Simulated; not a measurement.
# BGd2, r2SCAN: a self-consistent calculation at fixed positions

Program: an electronic-structure code (development build), plane waves with its own PAW datasets. The system is an isolated atom, molecule or cluster in a periodic box.

## Input

Lengths are in Å, energies in eV and positions fractional. Keys for the starting density, mixing and convergence are left out.

```yaml
crystal:
  lattice:
    - [12.793989, 0.0, 0.0]
    - [0.0, 12.899149, 0.0]
    - [0.0, 0.0, 10.926757]
  atoms:
    - { symbol: B, position: [0.597060729, 0.399654316, 0.528203961] }
    - { symbol: Gd, position: [0.402939271, 0.435380893, 0.471796039], spin: 7 }
    - { symbol: Gd, position: [0.577010089, 0.600345684, 0.510526277], spin: 7 }
kpoints:
  mp_grid: { grid: [1, 1, 1], shift: [0.0, 0.0, 0.0] }
magnetization:
  spin_polarized: true
scf:
  occupations: { method: gaussian, width: 0.0113 }
hamiltonian:
  pseudopotentials: { kind: paw }
  xc: r2scan
basis:
  ecutwfc: 500
```

## Result

- Free energy: -18840.1671 eV per cell, -6280.0557 eV per atom (its zero depends on the PAW datasets)
- Energy extrapolated to zero smearing: -18840.1671 eV per cell
- Valence electrons: 39
- k-points at the start of the run: 1
- Spin: collinear
- Total spin moment of the cell: about 21.0 μB

Electrons near each atom are the smooth valence density's integral over a sphere (radii in Å: B 1.15, Gd 1.40). The spheres may overlap, only waves up to 11 Å⁻¹ are summed, and the values aren't ionic charges. The spin moments are the program's own, from other spheres that don't overlap.

| Atom | Electrons | Spin moment, μB |
|---|---|---|
| B 1 | 2.22 | 1.12 |
| Gd 2 | 15.76 | 7.60 |
| Gd 3 | 15.75 | 7.61 |

Long-wave Fourier components of the smooth valence density, as its integral over the cell times exp(-iG·r), in electrons:

| h k l | d, Å | Re | Im |
|---|---|---|---|
| 0 1 0 | 12.899 | -32.2 | 1.51 |
| 1 0 0 | 12.794 | -31.9 | -0.07 |
| 0 0 1 | 10.927 | -36.4 | -1.31 |
| 1 1 0 | 9.084 | 19.2 | -0.74 |
| 1 -1 0 | 9.084 | 33.6 | 2.99 |
| 0 1 1 | 8.338 | 28.7 | -0.20 |
| 0 1 -1 | 8.338 | 31.6 | -2.89 |
| 1 0 1 | 8.309 | 27.5 | 0.97 |
| 1 0 -1 | 8.309 | 32.2 | -1.02 |
| 1 1 1 | 6.985 | -14.8 | 0.36 |
| 1 1 -1 | 6.985 | -21.2 | 1.41 |
| 1 -1 1 | 6.985 | -30.8 | -4.40 |
| 1 -1 -1 | 6.985 | -32.4 | -1.28 |
| 0 2 0 | 6.450 | 16.3 | -1.01 |

This state isn't known to be the ground state.
